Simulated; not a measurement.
# YSe6LiRb2, r2SCAN with spin-orbit coupling: a self-consistent calculation at fixed positions

Program: an electronic-structure code (development build), plane waves with its own PAW datasets. The cell is a known structure type with other elements put in, at an estimated volume. It was generated, and needn't be a real material.

## Input

Lengths are in Å, energies in eV and positions fractional. Keys for the starting density, mixing and convergence are left out.

```yaml
crystal:
  lattice:
    - [0.0, 5.145209, 5.145209]
    - [5.145209, 0.0, 5.145209]
    - [5.145209, 5.145209, 0.0]
  atoms:
    - { symbol: "Y", position: [0.0, 0.0, 0.0] }
    - { symbol: Se, position: [0.74954, 0.25046, 0.25046] }
    - { symbol: Se, position: [0.25046, 0.74954, 0.25046] }
    - { symbol: Se, position: [0.25046, 0.74954, 0.74954] }
    - { symbol: Se, position: [0.74954, 0.25046, 0.74954] }
    - { symbol: Se, position: [0.25046, 0.25046, 0.74954] }
    - { symbol: Se, position: [0.74954, 0.74954, 0.25046] }
    - { symbol: Li, position: [0.5, 0.5, 0.5] }
    - { symbol: Rb, position: [0.25, 0.25, 0.25] }
    - { symbol: Rb, position: [0.75, 0.75, 0.75] }
kpoints:
  mp_grid: { grid: [3, 3, 3], shift: [0.0, 0.0, 0.0] }
magnetization:
  noncollinear: true
  spin_orbit: true
scf:
  occupations: { method: cold, width: 0.0264 }
hamiltonian:
  pseudopotentials: { kind: paw_fr }
  xc: r2scan
basis:
  ecutwfc: 500
```

## Result

- Free energy: -43464.3162 eV per cell, -4346.4316 eV per atom (its zero depends on the PAW datasets)
- Energy extrapolated to zero smearing: -43464.3157 eV per cell
- Valence electrons: 128
- k-points at the start of the run: 4
- Spin: spinor wavefunctions, with every site's spin moment under 0.01 μB

Electrons near each atom are the smooth valence density's integral over a sphere (radii in Å: Y 1.40, Se 1.40, Li 1.40, Rb 1.40). The spheres may overlap, only waves up to 11 Å⁻¹ are summed, and the values aren't ionic charges.

| Atom | Electrons |
|---|---|
| Y 1 | 9.40 |
| Se 2 | 14.88 |
| Se 3 | 14.88 |
| Se 4 | 14.88 |
| Se 5 | 14.88 |
| Se 6 | 14.88 |
| Se 7 | 14.88 |
| Li 8 | 3.00 |
| Rb 9 | 7.44 |
| Rb 10 | 7.44 |

Long-wave Fourier components of the smooth valence density, as its integral over the cell times exp(-iG·r), in electrons:

| h k l | d, Å | Re | Im |
|---|---|---|---|
| 0 0 1 | 5.941 | 6.00 | 0.00 |
| 0 1 0 | 5.941 | 6.00 | 0.00 |
| 1 0 0 | 5.941 | 6.00 | 0.00 |
| 1 1 1 | 5.941 | 6.00 | 0.00 |
| 0 1 1 | 5.145 | 25.0 | 0.00 |
| 1 0 1 | 5.145 | 25.0 | 0.00 |
| 1 1 0 | 5.145 | 25.0 | 0.00 |
| 0 1 -1 | 3.638 | -5.58 | 0.00 |
| 1 0 -1 | 3.638 | -5.58 | 0.00 |
| 1 1 2 | 3.638 | -5.58 | 0.00 |
| 1 2 1 | 3.638 | -5.58 | 0.00 |
| 1 -1 0 | 3.638 | -5.58 | 0.00 |
| 2 1 1 | 3.638 | -5.58 | 0.00 |
| 0 1 2 | 3.103 | 3.65 | 0.00 |

This state isn't known to be the ground state.
